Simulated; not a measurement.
# As4Se6, r2SCAN: a self-consistent calculation at fixed positions

Program: an electronic-structure code (development build), plane waves with its own PAW datasets. The cell is strained, with displaced atoms. It was generated, and needn't be a real material.

## Input

Lengths are in Å, energies in eV and positions fractional. Keys for the starting density, mixing and convergence are left out.

```yaml
crystal:
  lattice:
    - [-0.000911, 3.772303, 0.010913]
    - [6.736492, -1.887784, 0.004332]
    - [0.804034, -0.027334, -9.441226]
  atoms:
    - { symbol: As, position: [0.176591, 0.411205, 0.848214] }
    - { symbol: As, position: [0.758081, 0.584053, 0.147355] }
    - { symbol: As, position: [0.601875, 0.197611, 0.541604] }
    - { symbol: As, position: [0.371832, 0.791544, 0.453462] }
    - { symbol: Se, position: [0.06247, 0.08099, 0.730936] }
    - { symbol: Se, position: [0.977784, 0.916305, 0.274031] }
    - { symbol: Se, position: [0.787026, 0.571092, 0.674194] }
    - { symbol: Se, position: [0.224563, 0.440622, 0.32189] }
    - { symbol: Se, position: [0.410899, 0.756771, 0.969248] }
    - { symbol: Se, position: [0.615603, 0.253046, 0.028282] }
kpoints:
  mp_grid: { grid: [5, 3, 2], shift: [0.5, 0.5, 0.5] }
magnetization:
  spin_polarized: false
scf:
  occupations: { method: fermi_dirac }
  lower_state_search: "off"
hamiltonian:
  pseudopotentials: { kind: paw }
  xc: r2scan
basis:
  ecutwfc: 500
```

## Result

- Free energy: -52326.7411 eV per cell, -5232.6741 eV per atom (its zero depends on the PAW datasets)
- Energy extrapolated to zero smearing: -52326.7046 eV per cell
- Valence electrons: 156
- k-points at the start of the run: 15
- Spin: not polarised

Electrons near each atom are the smooth valence density's integral over a sphere (radii in Å: As 1.40, Se 1.40). The spheres may overlap, only waves up to 11 Å⁻¹ are summed, and the values aren't ionic charges.

| Atom | Electrons |
|---|---|
| As 1 | 13.87 |
| As 2 | 13.92 |
| As 3 | 13.63 |
| As 4 | 13.69 |
| Se 5 | 14.87 |
| Se 6 | 14.92 |
| Se 7 | 14.89 |
| Se 8 | 14.93 |
| Se 9 | 14.90 |
| Se 10 | 14.92 |

Long-wave Fourier components of the smooth valence density, as its integral over the cell times exp(-iG·r), in electrons:

| h k l | d, Å | Re | Im |
|---|---|---|---|
| 0 0 1 | 9.442 | 1.71 | -0.06 |
| 0 1 0 | 6.713 | -16.4 | 1.15 |
| 0 1 1 | 5.700 | 4.38 | -0.09 |
| 0 1 -1 | 5.267 | -27.5 | -1.89 |
| 0 0 2 | 4.721 | -3.36 | 1.23 |
| 0 1 2 | 4.023 | 0.13 | 0.80 |
| 0 1 -2 | 3.719 | 9.19 | -1.33 |
| 1 0 0 | 3.632 | -2.51 | -1.73 |
| 1 -1 0 | 3.632 | 0.94 | -2.11 |
| 1 -1 -1 | 3.422 | 3.81 | 4.57 |
| 1 0 1 | 3.409 | -4.28 | 6.70 |
| 1 0 -1 | 3.370 | -5.49 | 0.78 |
| 1 -1 1 | 3.358 | -0.13 | 1.03 |
| 0 2 0 | 3.356 | -3.26 | -0.43 |

This state isn't known to be the ground state.
